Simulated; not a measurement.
# Ti8O16, PBE +U: a self-consistent calculation at fixed positions

Program: an electronic-structure code (development build), plane waves with its own PAW datasets. The cell is a crystal's, with a point defect. It was generated, and needn't be a real material.

## Input

Lengths are in Å, energies in eV and positions fractional. Keys for the starting density, mixing and convergence are left out.

```yaml
crystal:
  lattice:
    - [4.63643324, 4.63643324, 0.0]
    - [-4.63643324, 4.63643324, 0.0]
    - [0.0, 0.0, 5.98099888]
  atoms:
    - { symbol: Ti, position: [0.0, 0.0, 0.0], spin: 1.0 }
    - { symbol: Ti, position: [0.0, 0.0, 0.5] }
    - { symbol: Ti, position: [0.5, 0.5, 0.0] }
    - { symbol: Ti, position: [0.5, 0.5, 0.5] }
    - { symbol: Ti, position: [0.5, 0.0, 0.25] }
    - { symbol: Ti, position: [0.5, 0.0, 0.75] }
    - { symbol: Ti, position: [0.0, 0.5, 0.25] }
    - { symbol: Ti, position: [0.0, 0.5, 0.75] }
    - { symbol: O, position: [0.314941206, 0.0, 0.0] }
    - { symbol: O, position: [0.304, 0.0, 0.5] }
    - { symbol: O, position: [0.804, 0.5, 0.0] }
    - { symbol: O, position: [0.804, 0.5, 0.5] }
    - { symbol: O, position: [0.685058794, 0.0, 0.0] }
    - { symbol: O, position: [0.696, 0.0, 0.5] }
    - { symbol: O, position: [0.196, 0.5, 0.0] }
    - { symbol: O, position: [0.196, 0.5, 0.5] }
    - { symbol: O, position: [0.5, 0.696, 0.25] }
    - { symbol: O, position: [0.5, 0.696, 0.75] }
    - { symbol: O, position: [0.0, 0.203131668, 0.259096516] }
    - { symbol: O, position: [0.0, 0.203131668, 0.740903484] }
    - { symbol: O, position: [0.5, 0.304, 0.25] }
    - { symbol: O, position: [0.5, 0.304, 0.75] }
    - { symbol: O, position: [0.0, 0.796868332, 0.259096516] }
    - { symbol: O, position: [0.0, 0.796868332, 0.740903484] }
kpoints:
  mp_grid: { grid: [3, 3, 3], shift: [0.0, 0.0, 0.5] }
magnetization:
  spin_polarized: true
scf:
  occupations: { method: gaussian, width: 0.0182 }
hamiltonian:
  pseudopotentials: { kind: paw }
  xc: pbe
  hubbard:
    projectors: all-electron-ortho-atomic
    sites: [{ species: Ti, l: d, u_eff: 5.39 }]
basis:
  ecutwfc: 420
total_charge: -1
```

## Result

- Free energy: -29063.3864 eV per cell, -1210.9744 eV per atom (its zero depends on the PAW datasets)
- Energy extrapolated to zero smearing: -29063.3864 eV per cell
- Valence electrons: 193
- k-points at the start of the run: 8
- Spin: collinear
- Total spin moment of the cell: about 1.0 μB

Electrons near each atom are the smooth valence density's integral over a sphere (radii in Å: Ti 1.40, O 0.95). The spheres may overlap, only waves up to 11 Å⁻¹ are summed, and the values aren't ionic charges. The spin moments are the program's own, from other spheres that don't overlap.

| Atom | Electrons | Spin moment, μB |
|---|---|---|
| Ti 1 | 11.37 | 0.71 |
| Ti 2 | 11.75 | 0.01 |
| Ti 3 | 11.69 | 0.00 |
| Ti 4 | 11.69 | 0.00 |
| Ti 5 | 11.83 | 0.00 |
| Ti 6 | 11.83 | 0.00 |
| Ti 7 | 11.82 | 0.01 |
| Ti 8 | 11.82 | 0.01 |
| O 9 | 5.83 | -0.01 |
| O 10 | 5.81 | 0.00 |
| O 11 | 5.81 | 0.00 |
| O 12 | 5.81 | 0.00 |
| O 13 | 5.83 | -0.01 |
| O 14 | 5.81 | 0.00 |
| O 15 | 5.81 | 0.00 |
| O 16 | 5.81 | 0.00 |
| O 17 | 5.81 | 0.00 |
| O 18 | 5.81 | 0.00 |
| O 19 | 5.81 | 0.00 |
| O 20 | 5.81 | 0.00 |
| O 21 | 5.81 | 0.00 |
| O 22 | 5.81 | 0.00 |
| O 23 | 5.81 | 0.00 |
| O 24 | 5.81 | 0.00 |

Long-wave Fourier components of the smooth valence density, as its integral over the cell times exp(-iG·r), in electrons:

| h k l | d, Å | Re | Im |
|---|---|---|---|
| 0 1 0 | 6.557 | -0.88 | 0.00 |
| 1 0 0 | 6.557 | -0.52 | 0.00 |
| 0 0 1 | 5.981 | -1.24 | 0.00 |
| 1 1 0 | 4.636 | -1.52 | 0.00 |
| 1 -1 0 | 4.636 | -1.52 | 0.00 |
| 0 1 1 | 4.419 | -0.24 | 0.00 |
| 0 1 -1 | 4.419 | -0.24 | 0.00 |
| 1 0 1 | 4.419 | -1.82 | 0.00 |
| 1 0 -1 | 4.419 | -1.82 | 0.00 |
| 1 1 1 | 3.664 | -0.87 | 0.00 |
| 1 1 -1 | 3.664 | -0.87 | 0.00 |
| 1 -1 1 | 3.664 | -0.87 | 0.00 |
| 1 -1 -1 | 3.664 | -0.87 | 0.00 |
| 0 2 0 | 3.279 | 67.3 | 0.00 |

This state isn't known to be the ground state.
